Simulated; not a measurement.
# SrF6Cr, r2SCAN +U: a self-consistent calculation at fixed positions

Program: an electronic-structure code (development build), plane waves with its own PAW datasets. The cell is a known structure type with other elements put in, then strained and with its atoms displaced. It was generated, and needn't be a real material.

## Input

Lengths are in Å, energies in eV and positions fractional. Keys for the starting density, mixing and convergence are left out.

```yaml
crystal:
  lattice:
    - [3.714033, 2.162875, 2.456689]
    - [-3.631104, 2.164802, 2.327253]
    - [0.043134, -4.188337, 2.26807]
  atoms:
    - { symbol: Sr, position: [0.497893, 0.499981, 0.492696] }
    - { symbol: F, position: [0.257029, 0.895282, 0.255337] }
    - { symbol: F, position: [0.259564, 0.256194, 0.898634] }
    - { symbol: F, position: [0.894677, 0.262712, 0.259095] }
    - { symbol: F, position: [0.736287, 0.098879, 0.741283] }
    - { symbol: F, position: [0.115585, 0.736258, 0.735538] }
    - { symbol: F, position: [0.74224, 0.748239, 0.112679] }
    - { symbol: Cr, position: [0.998659, 0.991671, 0.99475], spin: 2.0 }
kpoints:
  mp_grid: { grid: [4, 4, 4], shift: [0.5, 0.0, 0.5] }
magnetization:
  spin_polarized: true
scf:
  occupations: { method: cold, width: 0.1732 }
hamiltonian:
  pseudopotentials: { kind: paw }
  xc: r2scan
  hubbard:
    projectors: all-electron-ortho-atomic
    sites: [{ species: Cr, l: d, u: 4.31, j: 0.84 }]
basis:
  ecutwfc: 500
```

## Result

- Free energy: -11802.7985 eV per cell, -1475.3498 eV per atom (its zero depends on the PAW datasets)
- Valence electrons: 66
- Spin: collinear
- Total spin moment of the cell: about 2.0 μB

Electrons near each atom are the smooth valence density's integral over a sphere (radii in Å: Sr 1.40, F 0.96, Cr 1.40). The spheres may overlap, only waves up to 11 Å⁻¹ are summed, and the values aren't ionic charges. The spin moments are the program's own, from other spheres that don't overlap.

| Atom | Electrons | Spin moment, μB |
|---|---|---|
| Sr 1 | 7.85 | 0.00 |
| F 2 | 6.76 | 0.00 |
| F 3 | 6.75 | 0.01 |
| F 4 | 6.75 | 0.00 |
| F 5 | 6.75 | 0.00 |
| F 6 | 6.76 | 0.00 |
| F 7 | 6.76 | 0.02 |
| Cr 8 | 15.14 | 1.60 |

Eigenvalues of the Hubbard occupation matrices (spin up; spin down):

- Cr 8 3d: 0.26 0.31 0.34 0.96 0.97; 0.12 0.12 0.19 0.29 0.30

Long-wave Fourier components of the smooth valence density, as its integral over the cell times exp(-iG·r), in electrons:

| h k l | d, Å | Re | Im |
|---|---|---|---|
| 1 0 0 | 4.840 | 12.8 | -0.33 |
| 0 1 0 | 4.695 | 13.4 | 0.74 |
| 0 0 1 | 4.627 | 13.0 | -0.33 |
| 1 -1 0 | 3.671 | 11.4 | 0.03 |
| 0 1 -1 | 3.669 | 12.3 | -0.47 |
| 1 0 -1 | 3.664 | 11.3 | -0.13 |
| 1 1 0 | 3.133 | 15.4 | 0.90 |
| 1 0 1 | 3.096 | 15.8 | -0.07 |
| 0 1 1 | 3.017 | 15.6 | 0.62 |
| 1 1 -1 | 2.938 | 13.7 | 0.14 |
| 1 -1 1 | 2.910 | 13.4 | -0.86 |
| 1 -1 -1 | 2.842 | 13.9 | 0.12 |
| 2 0 0 | 2.420 | -6.05 | -0.18 |
| 1 1 1 | 2.348 | -19.6 | 0.64 |

This state isn't known to be the ground state.
